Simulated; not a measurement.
# Tl3Y3Mg3, a composed functional: a self-consistent calculation at fixed positions

Program: an electronic-structure code (development build), plane waves with its own PAW datasets. The cell is strained, with displaced atoms. It was generated, and needn't be a real material.

## Input

Lengths are in Å, energies in eV and positions fractional. Keys for the starting density, mixing and convergence are left out.

```yaml
crystal:
  lattice:
    - [3.949942, 6.677918, -0.060218]
    - [-3.862581, 6.62748, -0.17535]
    - [0.070544, -0.083334, 4.538976]
  atoms:
    - { symbol: Tl, position: [0.331111, 0.329229, 0.495417] }
    - { symbol: Tl, position: [0.665856, 0.677066, 0.497532] }
    - { symbol: "Y", position: [0.576942, 0.419424, 0.011139] }
    - { symbol: "Y", position: [0.428655, 0.00524, 0.993738] }
    - { symbol: "Y", position: [0.99495, 0.567744, 0.002899] }
    - { symbol: Tl, position: [0.992161, 0.005084, 0.997704] }
    - { symbol: Mg, position: [0.235949, 0.751475, 0.51088] }
    - { symbol: Mg, position: [0.772334, 0.985188, 0.50657] }
    - { symbol: Mg, position: [0.002637, 0.243511, 0.500877] }
kpoints:
  mp_grid: { grid: [3, 3, 4], shift: [0.5, 0.0, 0.5] }
magnetization:
  spin_polarized: false
scf:
  occupations: { method: fermi_dirac }
  lower_state_search: "off"
hamiltonian:
  pseudopotentials: { kind: paw }
  xc: { exchange: r2scan, correlation: pbesol }
basis:
  ecutwfc: 500
```

## Result

- Free energy: -51807.0784 eV per cell, -5756.3420 eV per atom (its zero depends on the PAW datasets)
- Energy extrapolated to zero smearing: -51807.0589 eV per cell
- Valence electrons: 102
- k-points at the start of the run: 18
- Spin: not polarised

Electrons near each atom are the smooth valence density's integral over a sphere (radii in Å: Tl 1.40, Y 1.40, Mg 1.40). The spheres may overlap, only waves up to 11 Å⁻¹ are summed, and the values aren't ionic charges.

| Atom | Electrons |
|---|---|
| Tl 1 | 11.53 |
| Tl 2 | 11.52 |
| Y 3 | 8.71 |
| Y 4 | 8.73 |
| Y 5 | 8.73 |
| Tl 6 | 11.50 |
| Mg 7 | 8.87 |
| Mg 8 | 8.93 |
| Mg 9 | 8.90 |

Long-wave Fourier components of the smooth valence density, as the integral over the cell of the density times exp(-iG·r), in electrons:

| h k l | d, Å | Re | Im |
|---|---|---|---|
| 1 0 0 | 6.775 | 4.02 | 0.83 |
| 0 1 0 | 6.694 | 3.19 | -0.26 |
| 1 1 0 | 6.649 | 1.04 | 1.06 |
| 0 0 1 | 4.535 | -12.1 | 0.30 |
| 1 -1 0 | 3.905 | 12.8 | 4.37 |
| 2 1 0 | 3.878 | 12.4 | -3.20 |
| 0 1 -1 | 3.835 | 4.21 | -3.27 |
| 1 2 0 | 3.832 | 10.3 | 3.89 |
| 1 1 -1 | 3.812 | 4.36 | -0.82 |
| 1 0 1 | 3.783 | 2.97 | 1.58 |
| 1 0 -1 | 3.755 | 2.06 | 0.57 |
| 1 1 1 | 3.685 | 3.99 | -0.23 |
| 0 1 1 | 3.679 | 2.40 | -0.43 |
| 2 0 0 | 3.388 | 5.58 | 1.27 |

This state isn't known to be the ground state.
